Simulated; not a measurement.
# Sb4Sr4Li4, PBE: a self-consistent calculation at fixed positions

Program: an electronic-structure code (development build), plane waves with its own PAW datasets. The cell is disordered. It was generated, and needn't be a real material.

## Input

Lengths are in Å, energies in eV and positions fractional. Keys for the starting density, mixing and convergence are left out.

```yaml
crystal:
  lattice:
    - [7.588062, -1.306682, -1.129092]
    - [1.085717, 5.783936, 0.846613]
    - [0.178785, 0.03248, 7.030975]
  atoms:
    - { symbol: Sb, position: [0.700477, 0.60497, 0.958581] }
    - { symbol: Sb, position: [0.69536, 0.065365, 0.898572] }
    - { symbol: Sb, position: [0.517303, 0.264758, 0.147198] }
    - { symbol: Sb, position: [0.827733, 0.439012, 0.408203] }
    - { symbol: Sr, position: [0.386033, 0.341626, 0.700562] }
    - { symbol: Sr, position: [0.031853, 0.328999, 0.943743] }
    - { symbol: Sr, position: [0.478875, 0.782991, 0.377412] }
    - { symbol: Sr, position: [0.321272, 0.806263, 0.912436] }
    - { symbol: Li, position: [0.802119, 0.850608, 0.629549] }
    - { symbol: Li, position: [0.087332, 0.670967, 0.579331] }
    - { symbol: Li, position: [0.069015, 0.83584, 0.209255] }
    - { symbol: Li, position: [0.233259, 0.187565, 0.333468] }
kpoints:
  mp_grid: { grid: [3, 3, 3], shift: [0.5, 0.0, 0.5] }
magnetization:
  spin_polarized: false
scf:
  occupations: { method: fermi_dirac }
  lower_state_search: "off"
hamiltonian:
  pseudopotentials: { kind: paw }
  xc: pbe
basis:
  ecutwfc: 420
```

## Result

- Free energy: -40931.8465 eV per cell, -3410.9872 eV per atom (its zero depends on the PAW datasets)
- Energy extrapolated to zero smearing: -40931.7277 eV per cell
- Valence electrons: 112
- k-points at the start of the run: 14
- Spin: not polarised

Electrons near each atom are the smooth valence density's integral over a sphere (radii in Å: Sb 1.40, Sr 1.40, Li 1.40). The spheres may overlap, only waves up to 11 Å⁻¹ are summed, and the values aren't ionic charges.

| Atom | Electrons |
|---|---|
| Sb 1 | 13.29 |
| Sb 2 | 13.33 |
| Sb 3 | 13.28 |
| Sb 4 | 13.05 |
| Sr 5 | 8.21 |
| Sr 6 | 8.14 |
| Sr 7 | 8.12 |
| Sr 8 | 8.18 |
| Li 9 | 2.66 |
| Li 10 | 2.77 |
| Li 11 | 2.56 |
| Li 12 | 2.66 |

Long-wave Fourier components of the smooth valence density, as the integral over the cell of the density times exp(-iG·r), in electrons:

| h k l | d, Å | Re | Im |
|---|---|---|---|
| 1 0 0 | 7.724 | -20.3 | 20.4 |
| 0 0 1 | 6.901 | 22.0 | 1.15 |
| 0 1 0 | 5.877 | -12.6 | -9.21 |
| 1 0 -1 | 5.488 | -11.2 | 5.01 |
| 1 0 1 | 4.861 | -9.49 | 10.7 |
| 0 1 1 | 4.853 | 3.06 | -0.06 |
| 1 1 0 | 4.706 | -4.51 | -5.41 |
| 1 -1 0 | 4.649 | -9.58 | -9.17 |
| 1 -1 -1 | 4.255 | 17.1 | -1.91 |
| 0 1 -1 | 4.172 | 11.1 | -9.33 |
| 1 1 1 | 3.977 | -7.45 | 4.39 |
| 2 0 0 | 3.862 | -5.62 | 0.91 |
| 1 1 -1 | 3.804 | 10.8 | 8.47 |
| 2 0 -1 | 3.560 | -4.79 | -4.77 |

This state isn't known to be the ground state.
